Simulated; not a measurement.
# ZnPtC6N6, r2SCAN: a self-consistent calculation at fixed positions

Program: an electronic-structure code (development build), plane waves with its own PAW datasets. The cell is strained, with displaced atoms. It was generated, and needn't be a real material.

## Input

Lengths are in Å, energies in eV and positions fractional. Keys for the starting density, mixing and convergence are left out.

```yaml
crystal:
  lattice:
    - [-0.07440399, 5.26553241, 5.39922264]
    - [5.36862758, -0.08404735, 5.40886599]
    - [5.34478926, 5.25133745, -0.06020903]
  atoms:
    - { symbol: Zn, position: [0.50496986, 0.49056982, 0.49685097] }
    - { symbol: Pt, position: [0.00597452, 0.00032438, 0.00372198] }
    - { symbol: C, position: [0.18664467, 0.18916879, 0.81427579] }
    - { symbol: C, position: [0.80347193, 0.80316123, 0.19656881] }
    - { symbol: C, position: [0.80623251, 0.19374677, 0.19485407] }
    - { symbol: C, position: [0.19225122, 0.81924408, 0.7942137] }
    - { symbol: C, position: [0.1997957, 0.79668685, 0.19532646] }
    - { symbol: C, position: [0.78744493, 0.19084183, 0.80212175] }
    - { symbol: "N", position: [0.29333202, 0.29775052, 0.69907037] }
    - { symbol: "N", position: [0.71271546, 0.69758849, 0.29775068] }
    - { symbol: "N", position: [0.71549181, 0.29940802, 0.29091726] }
    - { symbol: "N", position: [0.29225774, 0.70017064, 0.71739812] }
    - { symbol: "N", position: [0.30800383, 0.69681667, 0.2915566] }
    - { symbol: "N", position: [0.71096085, 0.28839388, 0.70058216] }
kpoints:
  mp_grid: { grid: [3, 3, 3], shift: [0.0, 0.0, 0.0] }
magnetization:
  spin_polarized: false
scf:
  occupations: { method: fermi_dirac }
  lower_state_search: "off"
hamiltonian:
  pseudopotentials: { kind: paw }
  xc: r2scan
basis:
  ecutwfc: 500
```

## Result

- Free energy: -19671.0048 eV per cell, -1405.0718 eV per atom (its zero depends on the PAW datasets)
- Energy extrapolated to zero smearing: -19671.0048 eV per cell
- Valence electrons: 84
- k-points at the start of the run: 14
- Spin: not polarised

Electrons near each atom are the smooth valence density's integral over a sphere (radii in Å: Zn 1.40, Pt 1.40, C 1.06, N 1.02). The spheres may overlap, only waves up to 11 Å⁻¹ are summed, and the values aren't ionic charges.

| Atom | Electrons |
|---|---|
| Zn 1 | 11.15 |
| Pt 2 | 17.37 |
| C 3 | 4.61 |
| C 4 | 4.95 |
| C 5 | 4.90 |
| C 6 | 4.98 |
| C 7 | 4.94 |
| C 8 | 5.46 |
| N 9 | 5.29 |
| N 10 | 5.56 |
| N 11 | 5.52 |
| N 12 | 5.55 |
| N 13 | 5.53 |
| N 14 | 5.92 |

Long-wave Fourier components of the smooth valence density, as its integral over the cell times exp(-iG·r), in electrons:

| h k l | d, Å | Re | Im |
|---|---|---|---|
| 0 1 0 | 6.253 | 3.95 | -0.78 |
| 1 0 0 | 6.237 | 4.42 | 0.21 |
| 0 0 1 | 6.214 | 4.27 | -0.59 |
| 1 1 1 | 6.122 | 3.67 | -1.12 |
| 1 1 0 | 5.434 | 44.0 | -0.59 |
| 0 1 1 | 5.393 | 43.7 | 1.76 |
| 1 0 1 | 5.300 | 43.3 | -1.32 |
| 1 0 -1 | 3.846 | 13.5 | -1.11 |
| 0 1 -1 | 3.819 | 14.0 | -0.09 |
| 1 -1 0 | 3.815 | 13.6 | -0.84 |
| 1 2 1 | 3.810 | 14.2 | 1.47 |
| 2 1 1 | 3.769 | 13.2 | -2.08 |
| 1 1 2 | 3.745 | 13.1 | -0.70 |
| 1 1 -1 | 3.282 | 4.23 | -0.74 |

This state isn't known to be the ground state.
